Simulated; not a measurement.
# In5CoHo, PBE: a self-consistent calculation at fixed positions

Program: an electronic-structure code (development build), plane waves with its own PAW datasets. The cell is strained, with displaced atoms. It was generated, and needn't be a real material.

## Input

Lengths are in Å, energies in eV and positions fractional. Keys for the starting density, mixing and convergence are left out.

```yaml
crystal:
  lattice:
    - [4.432149, 0.028602, 0.094374]
    - [0.028602, 4.723252, -0.18999]
    - [0.153816, -0.309658, 7.399685]
  atoms:
    - { symbol: In, position: [0.00256, 0.467392, 0.317547] }
    - { symbol: In, position: [0.492226, 0.019722, 0.299492] }
    - { symbol: In, position: [0.999003, 0.504277, 0.696236] }
    - { symbol: In, position: [0.472867, 0.993662, 0.697839] }
    - { symbol: Co, position: [0.994768, 0.982289, 0.506977] }
    - { symbol: In, position: [0.534696, 0.505656, 0.982148] }
    - { symbol: Ho, position: [0.979054, 0.994648, 0.012079] }
kpoints:
  mp_grid: { grid: [4, 4, 3], shift: [0.0, 0.0, 0.0] }
magnetization:
  spin_polarized: false
scf:
  occupations: { method: cold, width: 0.0454 }
  lower_state_search: "off"
hamiltonian:
  pseudopotentials: { kind: paw }
  xc: pbe
basis:
  ecutwfc: 420
```

## Result

- Free energy: -44433.1007 eV per cell, -6347.5858 eV per atom (its zero depends on the PAW datasets)
- Energy extrapolated to zero smearing: -44433.1037 eV per cell
- Valence electrons: 103
- k-points at the start of the run: 26
- Spin: not polarised

Electrons near each atom are the smooth valence density's integral over a sphere (radii in Å: In 1.40, Co 1.39, Ho 1.40). The spheres may overlap, only waves up to 11 Å⁻¹ are summed, and the values aren't ionic charges.

| Atom | Electrons |
|---|---|
| In 1 | 11.53 |
| In 2 | 11.56 |
| In 3 | 11.56 |
| In 4 | 11.59 |
| Co 5 | 16.65 |
| In 6 | 11.53 |
| Ho 7 | 19.05 |

Long-wave Fourier components of the smooth valence density, as its integral over the cell times exp(-iG·r), in electrons:

| h k l | d, Å | Re | Im |
|---|---|---|---|
| 0 0 1 | 7.376 | -1.33 | 0.86 |
| 0 1 0 | 4.711 | 22.1 | -0.02 |
| 1 0 0 | 4.429 | 21.9 | 2.58 |
| 0 1 -1 | 4.127 | -3.02 | 2.35 |
| 1 0 1 | 3.871 | -7.78 | 3.16 |
| 0 1 1 | 3.830 | -9.81 | -1.86 |
| 1 0 -1 | 3.727 | -9.19 | 5.24 |
| 0 0 2 | 3.688 | 10.7 | -0.73 |
| 1 1 0 | 3.251 | 2.89 | -0.23 |
| 1 -1 0 | 3.203 | 3.33 | -2.01 |
| 1 -1 1 | 3.036 | 20.4 | 1.02 |
| 0 1 -2 | 3.027 | 15.2 | 9.48 |
| 1 1 -1 | 3.003 | 17.4 | -0.76 |
| 1 1 1 | 2.948 | 18.9 | -0.43 |

This state isn't known to be the ground state.
